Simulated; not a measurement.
# K2Ag2Sb2, a composed functional: a self-consistent calculation at fixed positions

Program: an electronic-structure code (development build), plane waves with its own PAW datasets. The cell is a known structure type with other elements put in, at an estimated volume. It was generated, and needn't be a real material.

## Input

Lengths are in Å, energies in eV and positions fractional. Keys for the starting density, mixing and convergence are left out.

```yaml
crystal:
  lattice:
    - [4.643904, 0.0, 0.0]
    - [-2.321952, 4.021744, 0.0]
    - [0.0, 0.0, 10.740307]
  atoms:
    - { symbol: K, position: [0.0, 0.0, 0.0] }
    - { symbol: K, position: [0.0, 0.0, 0.5] }
    - { symbol: Ag, position: [0.3333, 0.6667, 0.75] }
    - { symbol: Ag, position: [0.6666, 0.3333, 0.25] }
    - { symbol: Sb, position: [0.3333, 0.6667, 0.25] }
    - { symbol: Sb, position: [0.6666, 0.3333, 0.75] }
kpoints:
  mp_grid: { grid: [3, 3, 1], shift: [0, 0, 0] }
magnetization:
  spin_polarized: false
scf:
  occupations: { method: fermi_dirac }
hamiltonian:
  pseudopotentials: { kind: paw }
  xc: { exchange: pbesol, correlation: pbesol, exx: { coeff: 0.385 } }
basis:
  ecutwfc: 420
```

## Result

The hybrid ran on the mesh above. Its free energy and density were then corrected to a 5×5×2 mesh, by adding the change that a PBEsol run showed between the two meshes.

- Free energy: -31060.9510 eV per cell, -5176.8252 eV per atom (its zero depends on the PAW datasets)
- Valence electrons: 86
- k-points at the start of the run: 4
- Spin: not polarised

Electrons near each atom are the smooth valence density's integral over a sphere (radii in Å: K 1.40, Ag 1.40, Sb 1.40). The spheres may overlap, only waves up to 11 Å⁻¹ are summed, and the values aren't ionic charges.

| Atom | Electrons |
|---|---|
| K 1 | 7.82 |
| K 2 | 7.82 |
| Ag 3 | 18.16 |
| Ag 4 | 18.16 |
| Sb 5 | 13.12 |
| Sb 6 | 13.12 |

Long-wave Fourier components of the smooth valence density, as its integral over the cell times exp(-iG·r), in electrons:

| h k l | d, Å | Re | Im |
|---|---|---|---|
| 0 0 2 | 5.370 | -43.9 | 0.00 |
| 0 1 0 | 4.022 | -13.3 | 0.00 |
| 1 0 0 | 4.022 | -13.3 | -0.01 |
| 1 -1 0 | 4.022 | -13.3 | -0.01 |
| 0 1 1 | 3.766 | -7.02 | 0.00 |
| 0 1 -1 | 3.766 | 7.02 | 0.00 |
| 1 0 1 | 3.766 | 7.01 | 0.00 |
| 1 0 -1 | 3.766 | -7.01 | 0.00 |
| 1 -1 1 | 3.766 | -7.01 | 0.00 |
| 1 -1 -1 | 3.766 | 7.01 | 0.00 |
| 0 1 2 | 3.219 | 33.3 | 0.00 |
| 0 1 -2 | 3.219 | 33.3 | 0.00 |
| 1 0 2 | 3.219 | 33.3 | 0.01 |
| 1 0 -2 | 3.219 | 33.3 | 0.01 |

This state isn't known to be the ground state.
